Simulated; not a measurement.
# V2As2, r2SCAN: a self-consistent calculation at fixed positions

Program: an electronic-structure code (development build), plane waves with its own PAW datasets. The cell is a known structure type with other elements put in, at an estimated volume. It was generated, and needn't be a real material.

## Input

Lengths are in Å, energies in eV and positions fractional. Keys for the starting density, mixing and convergence are left out.

```yaml
crystal:
  lattice:
    - [5.27655189, 2.63827594, 2.63827594]
    - [2.63827594, 5.27655189, 2.63827594]
    - [2.63827594, 2.63827594, 5.27655189]
  symmetry: { detect: false, time_reversal: true }
  atoms:
    - { symbol: V, position: [0.0, 0.0, 0.0], spin: 2.0 }
    - { symbol: V, position: [0.5, 0.5, 0.5], spin: -2.0 }
    - { symbol: As, position: [0.25, 0.25, 0.25] }
    - { symbol: As, position: [0.75, 0.75, 0.75] }
kpoints:
  mp_grid: { grid: [6, 6, 6], shift: [0.0, 0.0, 0.0] }
magnetization:
  spin_polarized: true
scf:
  occupations: { method: fermi_dirac }
hamiltonian:
  pseudopotentials: { kind: paw }
  xc: r2scan
basis:
  ecutwfc: 500
```

## Result

- Free energy: -15564.9085 eV per cell, -3891.2271 eV per atom (its zero depends on the PAW datasets)
- Energy extrapolated to zero smearing: -15564.8505 eV per cell
- Valence electrons: 56
- k-points at the start of the run: 112
- Spin: collinear
- Total spin moment of the cell: about 0.0 μB

Electrons near each atom are the smooth valence density's integral over a sphere (radii in Å: V 1.40, As 1.40). The spheres may overlap, only waves up to 11 Å⁻¹ are summed, and the values aren't ionic charges. The spin moments are the program's own, from other spheres that don't overlap.

| Atom | Electrons | Spin moment, μB |
|---|---|---|
| V 1 | 11.95 | 2.02 |
| V 2 | 11.95 | -2.02 |
| As 3 | 14.31 | 0.00 |
| As 4 | 14.31 | 0.00 |

Long-wave Fourier components of the smooth valence density, as the integral over the cell of the density times exp(-iG·r), in electrons:

| h k l | d, Å | Re | Im |
|---|---|---|---|
| 0 1 1 | 3.046 | -3.62 | 0.00 |
| 1 0 1 | 3.046 | -3.60 | 0.00 |
| 1 1 0 | 3.046 | -3.60 | 0.00 |
| 2 2 2 | 3.046 | -3.59 | 0.00 |
| 1 1 2 | 2.638 | 33.4 | 0.00 |
| 1 2 1 | 2.638 | 33.4 | 0.00 |
| 2 1 1 | 2.638 | 33.3 | 0.00 |
| 0 1 -1 | 1.865 | 23.8 | 0.00 |
| 1 0 -1 | 1.865 | 23.8 | 0.00 |
| 1 -1 0 | 1.865 | 23.8 | 0.00 |
| 2 3 3 | 1.865 | 23.8 | 0.00 |
| 3 3 2 | 1.865 | 23.8 | 0.00 |
| 3 2 3 | 1.865 | 23.8 | 0.00 |
| 0 0 2 | 1.591 | -2.42 | 0.00 |

This state isn't known to be the ground state.
